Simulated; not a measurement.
# NiBr2Se4, PBE: a self-consistent calculation at fixed positions

Program: an electronic-structure code (development build), plane waves with its own PAW datasets. The cell is a known structure type with other elements put in, then strained and with its atoms displaced. It was generated, and needn't be a real material.

## Input

Lengths are in Å, energies in eV and positions fractional. Keys for the starting density, mixing and convergence are left out.

```yaml
crystal:
  lattice:
    - [0.008518, 3.613482, -0.092698]
    - [3.298355, -1.79913, 0.070876]
    - [0.232928, 0.312153, -11.938065]
  atoms:
    - { symbol: Ni, position: [0.982147, 0.980553, 0.994715] }
    - { symbol: Br, position: [0.933447, 0.918746, 0.743193] }
    - { symbol: Br, position: [0.039005, 0.088203, 0.259773] }
    - { symbol: Se, position: [0.3226, 0.671205, 0.641163] }
    - { symbol: Se, position: [0.659355, 0.317291, 0.363215] }
    - { symbol: Se, position: [0.3416, 0.680438, 0.109513] }
    - { symbol: Se, position: [0.653787, 0.312059, 0.890344] }
kpoints:
  mp_grid: { grid: [6, 5, 2], shift: [0.5, 0.0, 0.0] }
magnetization:
  spin_polarized: false
scf:
  occupations: { method: fermi_dirac }
  lower_state_search: "off"
hamiltonian:
  pseudopotentials: { kind: paw }
  xc: pbe
basis:
  ecutwfc: 420
```

## Result

- Free energy: -33276.2545 eV per cell, -4753.7506 eV per atom (its zero depends on the PAW datasets)
- Energy extrapolated to zero smearing: -33276.1882 eV per cell
- Valence electrons: 96
- k-points at the start of the run: 30
- Spin: not polarised

Electrons near each atom are the smooth valence density's integral over a sphere (radii in Å: Ni 1.38, Br 1.40, Se 1.40). The spheres may overlap, only waves up to 11 Å⁻¹ are summed, and the values aren't ionic charges.

| Atom | Electrons |
|---|---|
| Ni 1 | 17.69 |
| Br 2 | 6.32 |
| Br 3 | 6.33 |
| Se 4 | 15.12 |
| Se 5 | 15.13 |
| Se 6 | 15.03 |
| Se 7 | 15.08 |

Long-wave Fourier components of the smooth valence density, as its integral over the cell times exp(-iG·r), in electrons:

| h k l | d, Å | Re | Im |
|---|---|---|---|
| 0 0 1 | 11.928 | 21.0 | 0.88 |
| 0 0 2 | 5.964 | 6.30 | 1.43 |
| 0 0 3 | 3.976 | 26.1 | 0.55 |
| 0 1 0 | 3.302 | 0.31 | 1.04 |
| 0 1 1 | 3.192 | 7.51 | 2.20 |
| 0 1 -1 | 3.173 | 18.2 | 1.82 |
| 1 0 0 | 3.173 | -3.98 | 1.26 |
| 1 -1 0 | 3.163 | -4.98 | 0.34 |
| 1 0 1 | 3.106 | 12.1 | 2.46 |
| 1 -1 1 | 3.087 | 11.4 | 0.35 |
| 1 0 -1 | 3.028 | 9.62 | 0.72 |
| 1 -1 -1 | 3.027 | 13.3 | 0.20 |
| 0 0 4 | 2.982 | -21.5 | 2.67 |
| 0 1 2 | 2.904 | 46.8 | 3.29 |

This state isn't known to be the ground state.
